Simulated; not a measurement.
# CoCrNiSb, PBE: a self-consistent calculation at fixed positions

Program: an electronic-structure code (development build), plane waves with its own PAW datasets. The cell is a known structure type with other elements put in, at an estimated volume. It was generated, and needn't be a real material.

## Input

Lengths are in Å, energies in eV and positions fractional. Keys for the starting density, mixing and convergence are left out.

```yaml
crystal:
  lattice:
    - [4.0846793, 0.0, 0.0]
    - [0.0, 4.0846793, 0.0]
    - [0.0, 0.0, 4.0846793]
  atoms:
    - { symbol: Co, position: [0.0, 0.0, 0.0], spin: 2.78, spin_axis: [0.20906, 0.9162, 0.34187] }
    - { symbol: Cr, position: [0.0, 0.5, 0.5], spin: 2.78, spin_axis: [0.03669, 0.41421, -0.90944] }
    - { symbol: Ni, position: [0.5, 0.0, 0.5], spin: 1.85, spin_axis: [0.45507, -0.8298, -0.32302] }
    - { symbol: Sb, position: [0.5, 0.5, 0.0] }
kpoints:
  mp_grid: { grid: [5, 5, 5], shift: [0.0, 0.0, 0.0] }
magnetization:
  noncollinear: true
  spin_orbit: false
scf:
  occupations: { method: fermi_dirac }
hamiltonian:
  pseudopotentials: { kind: paw }
  xc: pbe
basis:
  ecutwfc: 420
```

## Result

The moments were held by a constraint that the input above leaves out: spin_locking {"lock_directions": true}.

- Free energy: -20826.8503 eV per cell, -5206.7126 eV per atom (its zero depends on the PAW datasets)
- Energy extrapolated to zero smearing: -20826.7663 eV per cell
- Valence electrons: 64
- k-points at the start of the run: 27
- Spin: spinor wavefunctions
- Total spin moment of the cell: about (0.4, 2.6, -2.6) μB

Electrons near each atom are the smooth valence density's integral over a sphere (radii in Å: Co 1.39, Cr 1.40, Ni 1.38, Sb 1.40). The spheres may overlap, only waves up to 11 Å⁻¹ are summed, and the values aren't ionic charges. The spin moments are the program's own, under a smooth weight round each atom that overlaps its neighbours', so an atom can show some of a neighbour's spin and they needn't add up to the total.

| Atom | Electrons | Spin moment (x, y, z), μB |
|---|---|---|
| Co 1 | 16.29 | 0.27, 1.20, 0.43 |
| Cr 2 | 13.01 | 0.11, 1.21, -2.66 |
| Ni 3 | 17.37 | 0.00, 0.02, -0.01 |
| Sb 4 | 13.11 | 0.00, -0.02, 0.04 |

Long-wave Fourier components of the smooth valence density, as its integral over the cell times exp(-iG·r), in electrons:

| h k l | d, Å | Re | Im |
|---|---|---|---|
| 0 0 1 | 4.085 | -1.20 | 0.00 |
| 0 1 0 | 4.085 | 7.68 | 0.00 |
| 1 0 0 | 4.085 | -0.90 | 0.00 |
| 0 1 1 | 2.888 | -0.52 | 0.00 |
| 0 1 -1 | 2.888 | -0.52 | 0.00 |
| 1 0 1 | 2.888 | 7.97 | 0.00 |
| 1 0 -1 | 2.888 | 7.97 | 0.00 |
| 1 1 0 | 2.888 | -1.56 | 0.00 |
| 1 -1 0 | 2.888 | -1.56 | 0.00 |
| 1 1 1 | 2.358 | 37.5 | 0.00 |
| 1 1 -1 | 2.358 | 37.5 | 0.00 |
| 1 -1 1 | 2.358 | 37.5 | 0.00 |
| 1 -1 -1 | 2.358 | 37.5 | 0.00 |
| 0 0 2 | 2.042 | 33.2 | 0.00 |
